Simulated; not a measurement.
# GaS8K2, PBE: a self-consistent calculation at fixed positions

Program: an electronic-structure code (development build), plane waves with its own PAW datasets. The cell is a known structure type with other elements put in, then strained and with its atoms displaced. It was generated, and needn't be a real material.

## Input

Lengths are in Å, energies in eV and positions fractional. Keys for the starting density, mixing and convergence are left out.

```yaml
crystal:
  lattice:
    - [3.241662, 5.730049, 0.04671]
    - [-3.353759, 5.794768, 0.056911]
    - [-0.01094, 0.064163, 7.241982]
  atoms:
    - { symbol: Ga, position: [0.001076, 0.008746, 0.032814] }
    - { symbol: S, position: [0.335195, 0.331436, 0.035468] }
    - { symbol: S, position: [0.662453, 0.680332, 0.939553] }
    - { symbol: S, position: [0.106651, 0.210221, 0.216195] }
    - { symbol: S, position: [0.648791, 0.122264, 0.240035] }
    - { symbol: S, position: [0.207296, 0.678499, 0.219411] }
    - { symbol: S, position: [0.867291, 0.800538, 0.763019] }
    - { symbol: S, position: [0.336023, 0.881398, 0.760466] }
    - { symbol: S, position: [0.756442, 0.361744, 0.774714] }
    - { symbol: K, position: [0.330715, 0.348717, 0.605874] }
    - { symbol: K, position: [0.653253, 0.674149, 0.399201] }
kpoints:
  mp_grid: { grid: [3, 3, 3], shift: [0.5, 0.0, 0.5] }
magnetization:
  spin_polarized: false
scf:
  occupations: { method: fermi_dirac }
  lower_state_search: "off"
hamiltonian:
  pseudopotentials: { kind: paw }
  xc: pbe
basis:
  ecutwfc: 420
```

## Result

- Free energy: -14077.1380 eV per cell, -1279.7398 eV per atom (its zero depends on the PAW datasets)
- Energy extrapolated to zero smearing: -14077.0669 eV per cell
- Valence electrons: 79
- k-points at the start of the run: 14
- Spin: not polarised

Electrons near each atom are the smooth valence density's integral over a sphere (radii in Å: Ga 1.40, S 1.32, K 1.40). The spheres may overlap, only waves up to 11 Å⁻¹ are summed, and the values aren't ionic charges.

| Atom | Electrons |
|---|---|
| Ga 1 | 11.98 |
| S 2 | 5.04 |
| S 3 | 5.17 |
| S 4 | 5.21 |
| S 5 | 5.16 |
| S 6 | 5.18 |
| S 7 | 5.15 |
| S 8 | 5.16 |
| S 9 | 5.16 |
| K 10 | 7.84 |
| K 11 | 7.84 |

Long-wave Fourier components of the smooth valence density, as its integral over the cell times exp(-iG·r), in electrons:

| h k l | d, Å | Re | Im |
|---|---|---|---|
| 0 0 1 | 7.241 | 12.9 | -1.36 |
| 0 1 0 | 5.772 | 4.00 | 0.56 |
| 1 1 0 | 5.761 | 4.38 | -0.62 |
| 1 0 0 | 5.676 | 1.98 | -0.08 |
| 1 1 1 | 4.548 | 12.9 | -3.39 |
| 0 1 1 | 4.539 | 10.4 | -5.02 |
| 0 1 -1 | 4.489 | 14.5 | 2.02 |
| 1 0 1 | 4.481 | 11.2 | -3.86 |
| 1 1 -1 | 4.470 | 11.0 | 1.95 |
| 1 0 -1 | 4.453 | 14.9 | 2.67 |
| 0 0 2 | 3.620 | -2.34 | -4.28 |
| 1 2 0 | 3.347 | 18.8 | -1.66 |
| 1 -1 0 | 3.297 | 19.6 | 0.93 |
| 2 1 0 | 3.291 | 19.3 | -1.24 |

This state isn't known to be the ground state.
